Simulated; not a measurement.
# Y2Cu2O2S2, PBE with spin-orbit coupling: a self-consistent calculation at fixed positions

Program: an electronic-structure code (development build), plane waves with its own PAW datasets. The cell is a known structure type with other elements put in, then strained and with its atoms displaced. It was generated, and needn't be a real material.

## Input

Lengths are in Å, energies in eV and positions fractional. Keys for the starting density, mixing and convergence are left out.

```yaml
crystal:
  lattice:
    - [3.970239, -0.028996, 0.042324]
    - [-0.028996, 3.942781, -0.005296]
    - [0.091008, -0.011387, 8.192898]
  atoms:
    - { symbol: "Y", position: [0.251164, 0.25561, 0.146757] }
    - { symbol: "Y", position: [0.753003, 0.749405, 0.855031] }
    - { symbol: Cu, position: [0.248308, 0.738792, 0.500517], spin: 1, spin_axis: [0.01111, -0.00139, 0.99994] }
    - { symbol: Cu, position: [0.754035, 0.253504, 0.49817], spin: 1, spin_axis: [0.01111, -0.00139, 0.99994] }
    - { symbol: O, position: [0.244187, 0.751366, 0.99902] }
    - { symbol: O, position: [0.745976, 0.248233, 0.00014] }
    - { symbol: S, position: [0.247572, 0.247195, 0.663824] }
    - { symbol: S, position: [0.75319, 0.759757, 0.33409] }
kpoints:
  mp_grid: { grid: [5, 5, 3], shift: [0.0, 0.5, 0.0] }
magnetization:
  noncollinear: true
  spin_orbit: true
scf:
  occupations: { method: fermi_dirac }
hamiltonian:
  pseudopotentials: { kind: paw_fr }
  xc: pbe
basis:
  ecutwfc: 420
```

## Result

- Free energy: -23899.7114 eV per cell, -2987.4639 eV per atom (its zero depends on the PAW datasets)
- Energy extrapolated to zero smearing: -23899.7113 eV per cell
- Valence electrons: 84
- k-points at the start of the run: 75
- Spin: spinor wavefunctions, with every site's spin moment under 0.01 μB

Electrons near each atom are the smooth valence density's integral over a sphere (radii in Å: Y 1.40, Cu 1.40, O 0.95, S 1.32). The spheres may overlap, only waves up to 11 Å⁻¹ are summed, and the values aren't ionic charges.

| Atom | Electrons |
|---|---|
| Y 1 | 8.81 |
| Y 2 | 8.83 |
| Cu 3 | 18.64 |
| Cu 4 | 18.64 |
| O 5 | 5.69 |
| O 6 | 5.69 |
| S 7 | 5.45 |
| S 8 | 5.45 |

Long-wave Fourier components of the smooth valence density, as its integral over the cell times exp(-iG·r), in electrons:

| h k l | d, Å | Re | Im |
|---|---|---|---|
| 0 0 1 | 8.191 | -18.5 | -0.22 |
| 0 0 2 | 4.096 | 35.9 | 0.32 |
| 1 0 0 | 3.969 | 0.87 | 0.00 |
| 0 1 0 | 3.942 | -1.36 | -0.04 |
| 1 0 1 | 3.603 | -4.24 | 0.21 |
| 0 1 -1 | 3.556 | 5.49 | 0.11 |
| 0 1 1 | 3.549 | -2.97 | 0.16 |
| 1 0 -1 | 3.542 | 3.16 | -0.01 |
| 1 0 2 | 2.882 | -13.8 | 0.19 |
| 0 1 -2 | 2.844 | 12.1 | -0.21 |
| 0 1 2 | 2.837 | -14.5 | 0.26 |
| 1 0 -2 | 2.820 | 14.4 | -0.09 |
| 1 -1 0 | 2.818 | -22.6 | 0.76 |
| 1 1 0 | 2.777 | 22.6 | 1.15 |

This state isn't known to be the ground state.
